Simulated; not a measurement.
# Eu2K2S4, PBE: a self-consistent calculation at fixed positions

Program: an electronic-structure code (development build), plane waves with its own PAW datasets. The cell is strained, with displaced atoms. It was generated, and needn't be a real material.

## Input

Lengths are in Å, energies in eV and positions fractional. Keys for the starting density, mixing and convergence are left out.

```yaml
crystal:
  lattice:
    - [6.397094, 3.623702, 0.056317]
    - [-2.050462, 3.481842, -0.028681]
    - [-2.015982, 1.12174, 7.068833]
  atoms:
    - { symbol: Eu, position: [0.249953, 0.241971, 0.502352] }
    - { symbol: Eu, position: [0.748991, 0.712292, 0.506106] }
    - { symbol: K, position: [0.005906, 0.997149, 0.004612] }
    - { symbol: K, position: [0.481643, 0.497566, 0.002141] }
    - { symbol: S, position: [0.131122, 0.617999, 0.697077] }
    - { symbol: S, position: [0.617007, 0.127827, 0.700578] }
    - { symbol: S, position: [0.364821, 0.860465, 0.290752] }
    - { symbol: S, position: [0.871102, 0.369363, 0.274084] }
kpoints:
  mp_grid: { grid: [3, 5, 3], shift: [0.5, 0.0, 0.5] }
magnetization:
  spin_polarized: false
scf:
  occupations: { method: fermi_dirac }
  lower_state_search: "off"
hamiltonian:
  pseudopotentials: { kind: paw }
  xc: pbe
basis:
  ecutwfc: 420
```

## Result

- Free energy: -24217.4431 eV per cell, -3027.1804 eV per atom (its zero depends on the PAW datasets)
- Energy extrapolated to zero smearing: -24216.6248 eV per cell
- Valence electrons: 76
- k-points at the start of the run: 23
- Spin: not polarised

Electrons near each atom are the smooth valence density's integral over a sphere (radii in Å: Eu 1.40, K 1.40, S 1.32). The spheres may overlap, only waves up to 11 Å⁻¹ are summed, and the values aren't ionic charges.

| Atom | Electrons |
|---|---|
| Eu 1 | 14.76 |
| Eu 2 | 14.70 |
| K 3 | 7.87 |
| K 4 | 7.87 |
| S 5 | 5.40 |
| S 6 | 5.38 |
| S 7 | 5.36 |
| S 8 | 5.32 |

Long-wave Fourier components of the smooth valence density, as its integral over the cell times exp(-iG·r), in electrons:

| h k l | d, Å | Re | Im |
|---|---|---|---|
| 1 0 0 | 7.262 | -0.22 | -1.67 |
| 0 0 1 | 7.091 | -19.6 | 0.10 |
| 1 0 -1 | 5.520 | 0.58 | 0.15 |
| 1 0 1 | 4.721 | 0.32 | -1.10 |
| 0 1 0 | 3.900 | -2.50 | -0.34 |
| 0 1 1 | 3.871 | 2.04 | -0.11 |
| 2 0 0 | 3.631 | -11.2 | 0.75 |
| 0 0 2 | 3.546 | 21.6 | -3.09 |
| 1 -1 -1 | 3.505 | -6.49 | 2.69 |
| 1 1 0 | 3.471 | -9.20 | -2.46 |
| 2 0 -1 | 3.457 | 19.9 | 1.94 |
| 1 -1 0 | 3.401 | 19.1 | -2.54 |
| 1 0 -2 | 3.401 | -0.85 | -0.39 |
| 1 1 1 | 3.333 | 19.4 | 1.38 |

This state isn't known to be the ground state.
